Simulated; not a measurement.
# Pb2Pd2O4, a composed functional: a self-consistent calculation at fixed positions

Program: an electronic-structure code (development build), plane waves with its own PAW datasets. The cell is strained, with displaced atoms. It was generated, and needn't be a real material.

## Input

Lengths are in Å, energies in eV and positions fractional. Keys for the starting density, mixing and convergence are left out.

```yaml
crystal:
  lattice:
    - [-0.09186, -0.137306, 4.685401]
    - [4.811853, -2.883846, 2.329943]
    - [4.931831, 2.932538, -2.516423]
  atoms:
    - { symbol: Pb, position: [0.037638, 0.749824, 0.2532] }
    - { symbol: Pb, position: [0.976638, 0.238171, 0.754603] }
    - { symbol: Pd, position: [0.481644, 0.00045, 0.487367] }
    - { symbol: Pd, position: [0.493723, 0.524361, 0.989788] }
    - { symbol: O, position: [0.979279, 0.361234, 0.354059] }
    - { symbol: O, position: [0.518511, 0.138944, 0.154732] }
    - { symbol: O, position: [0.993447, 0.625439, 0.629188] }
    - { symbol: O, position: [0.514217, 0.835205, 0.855511] }
kpoints:
  mp_grid: { grid: [5, 4, 4], shift: [0.5, 0.5, 0.0] }
magnetization:
  spin_polarized: false
scf:
  occupations: { method: fermi_dirac }
  lower_state_search: "off"
hamiltonian:
  pseudopotentials: { kind: paw }
  xc: { exchange: rpbe, correlation: lyp }
basis:
  ecutwfc: 420
```

## Result

- Free energy: -40044.0213 eV per cell, -5005.5027 eV per atom (its zero depends on the PAW datasets)
- Energy extrapolated to zero smearing: -40044.0071 eV per cell
- Valence electrons: 88
- k-points at the start of the run: 40
- Spin: not polarised

Electrons near each atom are the smooth valence density's integral over a sphere (radii in Å: Pb 1.40, Pd 1.40, O 0.95). The spheres may overlap, only waves up to 11 Å⁻¹ are summed, and the values aren't ionic charges.

| Atom | Electrons |
|---|---|
| Pb 1 | 11.93 |
| Pb 2 | 11.92 |
| Pd 3 | 17.18 |
| Pd 4 | 17.44 |
| O 5 | 5.61 |
| O 6 | 5.58 |
| O 7 | 5.59 |
| O 8 | 5.65 |

Long-wave Fourier components of the smooth valence density, as the integral over the cell of the density times exp(-iG·r), in electrons:

| h k l | d, Å | Re | Im |
|---|---|---|---|
| 0 0 1 | 4.919 | -0.57 | -0.83 |
| 0 1 0 | 4.883 | -0.10 | 2.47 |
| 0 1 1 | 4.869 | -13.5 | 0.14 |
| 1 0 -1 | 4.280 | -9.43 | 0.96 |
| 1 1 0 | 4.154 | -7.98 | -3.90 |
| 1 1 -1 | 3.715 | 8.94 | -1.56 |
| 1 0 0 | 3.511 | -8.80 | -0.93 |
| 1 0 -2 | 3.006 | -36.2 | 1.37 |
| 1 2 0 | 2.903 | -34.1 | 1.27 |
| 1 -1 -1 | 2.880 | 38.3 | 0.61 |
| 0 1 -1 | 2.836 | -18.9 | 3.33 |
| 0 1 2 | 2.827 | -1.66 | 2.90 |
| 1 1 1 | 2.816 | 36.8 | 0.70 |
| 0 2 1 | 2.807 | -0.59 | -3.49 |

This state isn't known to be the ground state.
